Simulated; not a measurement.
# Pd4Sb4Tl4, r2SCAN: a self-consistent calculation at fixed positions

Program: an electronic-structure code (development build), plane waves with its own PAW datasets. The cell is a known structure type with other elements put in, then strained and with its atoms displaced. It was generated, and needn't be a real material.

## Input

Lengths are in Å, energies in eV and positions fractional. Keys for the starting density, mixing and convergence are left out.

```yaml
crystal:
  lattice:
    - [6.338461, -0.039734, -0.010683]
    - [-0.039734, 6.347101, -0.116095]
    - [-0.010683, -0.116095, 6.847232]
  atoms:
    - { symbol: Pd, position: [0.976453, 0.996923, 0.00231] }
    - { symbol: Pd, position: [0.515271, 0.014784, 0.504985] }
    - { symbol: Pd, position: [0.496252, 0.505247, 0.016605] }
    - { symbol: Pd, position: [0.010933, 0.506522, 0.502717] }
    - { symbol: Sb, position: [0.625444, 0.617555, 0.641094] }
    - { symbol: Sb, position: [0.891541, 0.369668, 0.119876] }
    - { symbol: Sb, position: [0.134121, 0.878392, 0.362565] }
    - { symbol: Sb, position: [0.373368, 0.143269, 0.865503] }
    - { symbol: Tl, position: [0.367975, 0.360787, 0.360975] }
    - { symbol: Tl, position: [0.123744, 0.602471, 0.85623] }
    - { symbol: Tl, position: [0.866504, 0.134223, 0.614148] }
    - { symbol: Tl, position: [0.623647, 0.849653, 0.138321] }
kpoints:
  mp_grid: { grid: [3, 3, 3], shift: [0.0, 0.0, 0.5] }
magnetization:
  spin_polarized: false
scf:
  occupations: { method: fermi_dirac, width: 0.0669 }
  lower_state_search: "off"
hamiltonian:
  pseudopotentials: { kind: paw }
  xc: r2scan
basis:
  ecutwfc: 500
```

## Result

- Free energy: -99773.7254 eV per cell, -8314.4771 eV per atom (its zero depends on the PAW datasets)
- Energy extrapolated to zero smearing: -99773.6788 eV per cell
- Valence electrons: 184
- k-points at the start of the run: 14
- Spin: not polarised

Electrons near each atom are the smooth valence density's integral over a sphere (radii in Å: Pd 1.40, Sb 1.40, Tl 1.40). The spheres may overlap, only waves up to 11 Å⁻¹ are summed, and the values aren't ionic charges.

| Atom | Electrons |
|---|---|
| Pd 1 | 17.43 |
| Pd 2 | 17.54 |
| Pd 3 | 17.58 |
| Pd 4 | 17.51 |
| Sb 5 | 13.04 |
| Sb 6 | 13.13 |
| Sb 7 | 13.07 |
| Sb 8 | 13.06 |
| Tl 9 | 11.43 |
| Tl 10 | 11.44 |
| Tl 11 | 11.46 |
| Tl 12 | 11.46 |

Long-wave Fourier components of the smooth valence density, as its integral over the cell times exp(-iG·r), in electrons:

| h k l | d, Å | Re | Im |
|---|---|---|---|
| 0 0 1 | 6.844 | -0.09 | -1.10 |
| 0 1 0 | 6.344 | -3.18 | -3.07 |
| 1 0 0 | 6.338 | 0.27 | 0.92 |
| 0 1 -1 | 4.737 | -4.53 | 0.13 |
| 1 0 -1 | 4.659 | 1.83 | 4.46 |
| 1 0 1 | 4.642 | -1.12 | -2.37 |
| 0 1 1 | 4.573 | -1.25 | -4.08 |
| 1 -1 0 | 4.512 | 1.40 | 1.06 |
| 1 1 0 | 4.456 | -2.66 | 1.28 |
| 1 -1 1 | 3.807 | 33.0 | 2.76 |
| 1 1 -1 | 3.782 | 29.1 | 2.46 |
| 1 -1 -1 | 3.729 | 30.7 | 3.93 |
| 1 1 1 | 3.688 | 25.4 | -7.93 |
| 0 0 2 | 3.422 | 43.6 | -4.46 |

This state isn't known to be the ground state.
